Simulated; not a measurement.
# I4GaH, PBE with spin-orbit coupling: a self-consistent calculation at fixed positions

Program: an electronic-structure code (development build), plane waves with its own PAW datasets. The cell is a known structure type with other elements put in, at an estimated volume. It was generated, and needn't be a real material.

## Input

Lengths are in Å, energies in eV and positions fractional. Keys for the starting density, mixing and convergence are left out.

```yaml
crystal:
  lattice:
    - [0.0, 5.986075, 0.0]
    - [5.986075, 0.0, 0.0]
    - [2.993038, 2.993038, -5.620317]
  atoms:
    - { symbol: I, position: [0.63705, 0.62495, 0.24778] }
    - { symbol: I, position: [0.37505, 0.88483, 0.75222] }
    - { symbol: I, position: [0.11517, 0.12727, 0.24778] }
    - { symbol: I, position: [0.87273, 0.36295, 0.75222] }
    - { symbol: Ga, position: [0.75, 0.25, 0.5] }
    - { symbol: H, position: [0.5, 0.5, 0.0] }
kpoints:
  mp_grid: { grid: [4, 4, 3], shift: [0.0, 0.0, 0.0] }
magnetization:
  noncollinear: true
  spin_orbit: true
scf:
  occupations: { method: fermi_dirac }
hamiltonian:
  pseudopotentials: { kind: paw_fr }
  xc: pbe
basis:
  ecutwfc: 420
```

## Result

- Free energy: -33863.2345 eV per cell, -5643.8724 eV per atom (its zero depends on the PAW datasets)
- Energy extrapolated to zero smearing: -33863.2339 eV per cell
- Valence electrons: 82
- k-points at the start of the run: 26
- Spin: spinor wavefunctions, with every site's spin moment under 0.01 μB

Electrons near each atom are the smooth valence density's integral over a sphere (radii in Å: I 1.40, Ga 1.40, H 0.66). The spheres may overlap, only waves up to 11 Å⁻¹ are summed, and the values aren't ionic charges.

| Atom | Electrons |
|---|---|
| I 1 | 15.10 |
| I 2 | 15.10 |
| I 3 | 15.10 |
| I 4 | 15.10 |
| Ga 5 | 12.26 |
| H 6 | 0.40 |

Long-wave Fourier components of the smooth valence density, as its integral over the cell times exp(-iG·r), in electrons:

| h k l | d, Å | Re | Im |
|---|---|---|---|
| 0 0 1 | 5.620 | -9.78 | 0.00 |
| 0 1 0 | 5.284 | 0.43 | -12.7 |
| 0 1 1 | 5.284 | 0.43 | 12.7 |
| 1 0 0 | 5.284 | 0.43 | 12.7 |
| 1 0 1 | 5.284 | 0.43 | -12.7 |
| 1 1 1 | 4.233 | -9.69 | 0.00 |
| 1 -1 0 | 4.233 | -9.69 | 0.00 |
| 1 1 0 | 3.381 | 10.2 | -44.4 |
| 1 -1 1 | 3.381 | 10.2 | -44.4 |
| 1 1 2 | 3.381 | 10.2 | 44.4 |
| 1 -1 -1 | 3.381 | 10.2 | 44.4 |
| 1 0 2 | 3.176 | -1.42 | 7.97 |
| 0 1 2 | 3.176 | -1.42 | -7.97 |
| 0 1 -1 | 3.176 | -1.42 | 7.97 |

This state isn't known to be the ground state.
